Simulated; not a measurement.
# Ni8S16, a composed functional: a self-consistent calculation at fixed positions

Program: an electronic-structure code (development build), plane waves with its own PAW datasets. The cell is a crystal's, with a point defect. It was generated, and needn't be a real material.

## Input

Lengths are in Å, energies in eV and positions fractional. Keys for the starting density, mixing and convergence are left out.

```yaml
crystal:
  lattice:
    - [6.423546, -0.045638, -6.469523]
    - [-0.009578, 6.467441, 0.03606]
    - [6.522739, 0.026483, 6.568716]
  atoms:
    - { symbol: Ni, position: [0.996112, 0.971949, 0.977823], spin: 2.0 }
    - { symbol: Ni, position: [0.515316, 0.970062, 0.486448], spin: 2.0 }
    - { symbol: Ni, position: [0.997339, 0.995966, 0.504547], spin: 2.0 }
    - { symbol: S, position: [0.508651, 0.020803, 0.018325], spin: 0.0 }
    - { symbol: Ni, position: [0.277451, 0.476561, 0.220315], spin: 2.0 }
    - { symbol: Ni, position: [0.750855, 0.502749, 0.742701], spin: 2.0 }
    - { symbol: Ni, position: [0.230471, 0.496276, 0.756738], spin: 2.0 }
    - { symbol: Ni, position: [0.746051, 0.483658, 0.242196], spin: 2.0 }
    - { symbol: S, position: [0.993402, 0.623455, 0.629031], spin: 0.0 }
    - { symbol: S, position: [0.479356, 0.622348, 0.137269], spin: 0.0 }
    - { symbol: S, position: [0.369287, 0.35637, 0.503656], spin: 0.0 }
    - { symbol: S, position: [0.873108, 0.361932, 0.942816], spin: 0.0 }
    - { symbol: S, position: [0.377468, 0.87557, 0.723516], spin: 0.0 }
    - { symbol: S, position: [0.87269, 0.874281, 0.289238], spin: 0.0 }
    - { symbol: S, position: [0.198227, 0.198563, 0.115003], spin: 0.0 }
    - { symbol: S, position: [0.713982, 0.073711, 0.638686], spin: 0.0 }
    - { symbol: S, position: [0.998089, 0.376861, 0.4036], spin: 0.0 }
    - { symbol: S, position: [0.510332, 0.37433, 0.876368], spin: 0.0 }
    - { symbol: Ni, position: [0.133348, 0.634057, 0.005258], spin: 2.0 }
    - { symbol: S, position: [0.623409, 0.636405, 0.484836], spin: 0.0 }
    - { symbol: S, position: [0.08263, 0.159105, 0.75854], spin: 0.0 }
    - { symbol: S, position: [0.624959, 0.15138, 0.257478], spin: 0.0 }
    - { symbol: S, position: [0.24081, 0.879991, 0.359244], spin: 0.0 }
    - { symbol: S, position: [0.751731, 0.866133, 0.890907], spin: 0.0 }
kpoints:
  mp_grid: { grid: [2, 3, 2], shift: [0.0, 0.5, 0.5] }
magnetization:
  spin_polarized: true
scf:
  occupations: { method: fermi_dirac }
hamiltonian:
  pseudopotentials: { kind: paw }
  xc: { exchange: { b88: 0.43, slater: 0.57 }, correlation: lyp }
total_charge: -1
basis:
  ecutwfc: 420
```

## Result

- Free energy: -60309.6911 eV per cell, -2512.9038 eV per atom (its zero depends on the PAW datasets)
- Energy extrapolated to zero smearing: -60309.2393 eV per cell
- Valence electrons: 241
- k-points at the start of the run: 6
- Spin: collinear

Electrons near each atom are the smooth valence density's integral over a sphere (radii in Å: Ni 1.38, S 1.32). The spheres may overlap, only waves up to 11 Å⁻¹ are summed, and the values aren't ionic charges. The spin moments are the program's own, from other spheres that don't overlap.

| Atom | Electrons | Spin moment, μB |
|---|---|---|
| Ni 1 | 17.16 | 0.45 |
| Ni 2 | 17.23 | -0.27 |
| Ni 3 | 17.08 | -0.49 |
| S 4 | 4.82 | -0.02 |
| Ni 5 | 17.51 | 0.15 |
| Ni 6 | 17.13 | -0.33 |
| Ni 7 | 17.02 | 0.73 |
| Ni 8 | 16.99 | 0.62 |
| S 9 | 4.96 | 0.00 |
| S 10 | 5.01 | 0.04 |
| S 11 | 4.85 | 0.01 |
| S 12 | 4.98 | 0.04 |
| S 13 | 4.88 | 0.01 |
| S 14 | 4.93 | 0.00 |
| S 15 | 5.05 | 0.03 |
| S 16 | 4.93 | -0.05 |
| S 17 | 4.89 | 0.01 |
| S 18 | 4.87 | 0.01 |
| Ni 19 | 17.01 | 0.96 |
| S 20 | 4.94 | 0.01 |
| S 21 | 4.96 | 0.02 |
| S 22 | 4.96 | 0.01 |
| S 23 | 4.86 | -0.05 |
| S 24 | 4.92 | 0.01 |

Long-wave Fourier components of the smooth valence density, as its integral over the cell times exp(-iG·r), in electrons:

| h k l | d, Å | Re | Im |
|---|---|---|---|
| 0 0 1 | 9.257 | 1.81 | 2.48 |
| 1 0 0 | 9.116 | 20.3 | -4.83 |
| 1 0 -1 | 6.518 | 22.7 | -25.6 |
| 1 0 1 | 6.473 | 17.6 | -3.36 |
| 0 1 0 | 6.467 | -21.4 | 9.01 |
| 0 1 1 | 5.316 | -27.9 | 5.72 |
| 1 -1 0 | 5.300 | 4.09 | 5.38 |
| 0 1 -1 | 5.287 | -22.9 | 3.74 |
| 1 1 0 | 5.250 | 11.2 | 16.3 |
| 0 0 2 | 4.628 | 0.33 | 1.32 |
| 1 -1 -1 | 4.617 | 1.65 | 1.94 |
| 1 -1 1 | 4.582 | -0.43 | -5.01 |
| 1 1 1 | 4.568 | 16.9 | 16.2 |
| 1 1 -1 | 4.566 | 14.4 | 22.7 |

This state isn't known to be the ground state.
